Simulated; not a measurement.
# Cl2, a composed functional: a self-consistent calculation at fixed positions

Program: an electronic-structure code (development build), plane waves with its own PAW datasets. The system is an isolated atom, molecule or cluster in a periodic box.

## Input

Lengths are in Å, energies in eV and positions fractional. Keys for the starting density, mixing and convergence are left out.

```yaml
crystal:
  lattice:
    - [11.083181, 0.0, 0.0]
    - [0.0, 12.547415, 0.0]
    - [0.0, 0.0, 9.251233]
  atoms:
    - { symbol: Cl, position: [0.173573, 0.61666, 0.366092] }
    - { symbol: Cl, position: [0.152774, 0.415073, 0.464346] }
kpoints:
  mp_grid: { grid: [1, 1, 1], shift: [0.0, 0.0, 0.0] }
magnetization:
  spin_polarized: false
scf:
  occupations: { method: fermi_dirac, width: 0.0101 }
  lower_state_search: "off"
hamiltonian:
  pseudopotentials: { kind: paw }
  xc: { exchange: { rpw86: 0.32, slater: 0.68 }, correlation: pbesol }
basis:
  ecutwfc: 420
```

## Result

- Free energy: -2099.1877 eV per cell, -1049.5939 eV per atom (its zero depends on the PAW datasets)
- Energy extrapolated to zero smearing: -2099.1877 eV per cell
- Valence electrons: 14
- k-points at the start of the run: 1
- Spin: not polarised

Electrons near each atom are the smooth valence density's integral over a sphere (radii in Å: Cl 1.28). The spheres may overlap, only waves up to 11 Å⁻¹ are summed, and the values aren't ionic charges.

| Atom | Electrons |
|---|---|
| Cl 1 | 5.81 |
| Cl 2 | 5.81 |

Long-wave Fourier components of the smooth valence density, as its integral over the cell times exp(-iG·r), in electrons:

| h k l | d, Å | Re | Im |
|---|---|---|---|
| 0 1 0 | 12.547 | -10.8 | 1.08 |
| 1 0 0 | 11.083 | 6.84 | -11.3 |
| 0 0 1 | 9.251 | -10.6 | -6.24 |
| 1 1 0 | 8.307 | -4.22 | 8.82 |
| 1 -1 0 | 8.307 | -6.45 | 8.56 |
| 0 1 1 | 7.446 | 10.6 | 4.91 |
| 0 1 -1 | 7.446 | 5.97 | -4.37 |
| 1 0 1 | 7.102 | -10.4 | 5.58 |
| 1 0 -1 | 7.102 | -0.15 | 11.4 |
| 0 2 0 | 6.274 | 3.60 | -0.73 |
| 1 1 1 | 6.181 | 8.95 | -6.02 |
| 1 1 -1 | 6.181 | -0.55 | -6.34 |
| 1 -1 1 | 6.181 | 7.00 | -2.90 |
| 1 -1 -1 | 6.181 | 1.26 | -11.2 |

This state isn't known to be the ground state.
